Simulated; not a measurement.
# K2Yb2B2S8, r2SCAN: a self-consistent calculation at fixed positions

Program: an electronic-structure code (development build), plane waves with its own PAW datasets. The cell is a slab in vacuum. It was generated, and needn't be a real material.

## Input

Lengths are in Å, energies in eV and positions fractional. Keys for the starting density, mixing and convergence are left out.

```yaml
crystal:
  lattice:
    - [10.896728, 0.0, 0.0]
    - [-1.564496, 6.150297, 0.0]
    - [0.0, 0.0, 14.906083]
  atoms:
    - { symbol: K, position: [0.861831, 0.228476, 0.144888] }
    - { symbol: K, position: [0.612351, 0.566114, 0.296025] }
    - { symbol: Yb, position: [0.200775, 0.080548, 0.323337] }
    - { symbol: Yb, position: [0.326491, 0.764493, 0.128356] }
    - { symbol: B, position: [0.22773, 0.169325, 0.084348] }
    - { symbol: B, position: [0.651192, 0.764404, 0.030848] }
    - { symbol: S, position: [0.933681, 0.866386, 0.3441] }
    - { symbol: S, position: [0.396564, 0.817024, 0.289612] }
    - { symbol: S, position: [0.125649, 0.911279, 0.15172] }
    - { symbol: S, position: [0.57527, 0.982364, 0.127583] }
    - { symbol: S, position: [0.748547, 0.551293, 0.08438] }
    - { symbol: S, position: [0.148268, 0.401687, 0.015593] }
    - { symbol: S, position: [0.360215, 0.33135, 0.165087] }
    - { symbol: S, position: [0.087452, 0.428494, 0.318565] }
kpoints:
  mp_grid: { grid: [2, 3, 1], shift: [0.5, 0.0, 0.0] }
magnetization:
  spin_polarized: false
scf:
  occupations: { method: fermi_dirac }
  lower_state_search: standard
hamiltonian:
  pseudopotentials: { kind: paw }
  xc: r2scan
basis:
  ecutwfc: 500
```

## Result

- Free energy: -38259.6619 eV per cell, -2732.8330 eV per atom (its zero depends on the PAW datasets)
- Energy extrapolated to zero smearing: -38259.3466 eV per cell
- Valence electrons: 120
- k-points at the start of the run: 3
- Spin: not polarised

Electrons near each atom are the smooth valence density's integral over a sphere (radii in Å: K 1.40, Yb 1.40, B 1.15, S 1.32). The spheres may overlap, only waves up to 11 Å⁻¹ are summed, and the values aren't ionic charges.

| Atom | Electrons |
|---|---|
| K 1 | 7.82 |
| K 2 | 7.79 |
| Yb 3 | 21.83 |
| Yb 4 | 21.98 |
| B 5 | 2.55 |
| B 6 | 2.09 |
| S 7 | 4.95 |
| S 8 | 5.20 |
| S 9 | 5.37 |
| S 10 | 5.09 |
| S 11 | 5.14 |
| S 12 | 5.10 |
| S 13 | 5.31 |
| S 14 | 4.97 |

Long-wave Fourier components of the smooth valence density, as its integral over the cell times exp(-iG·r), in electrons:

| h k l | d, Å | Re | Im |
|---|---|---|---|
| 0 0 1 | 14.906 | 28.2 | -88.3 |
| 1 0 0 | 10.560 | -1.32 | -39.6 |
| 1 0 1 | 8.617 | -41.2 | -1.65 |
| 1 0 -1 | 8.617 | 21.3 | -5.84 |
| 0 0 2 | 7.453 | -26.2 | -20.2 |
| 0 1 0 | 6.150 | 14.8 | 10.6 |
| 1 0 2 | 6.089 | 1.12 | 30.1 |
| 1 0 -2 | 6.089 | 2.02 | -3.00 |
| 1 -1 0 | 5.996 | 2.64 | -0.34 |
| 0 1 1 | 5.685 | 0.32 | -5.64 |
| 0 1 -1 | 5.685 | -14.6 | 25.4 |
| 1 -1 1 | 5.563 | -25.1 | 10.6 |
| 1 -1 -1 | 5.563 | -15.2 | 18.4 |
| 2 0 0 | 5.280 | -28.6 | -2.27 |

This state isn't known to be the ground state.
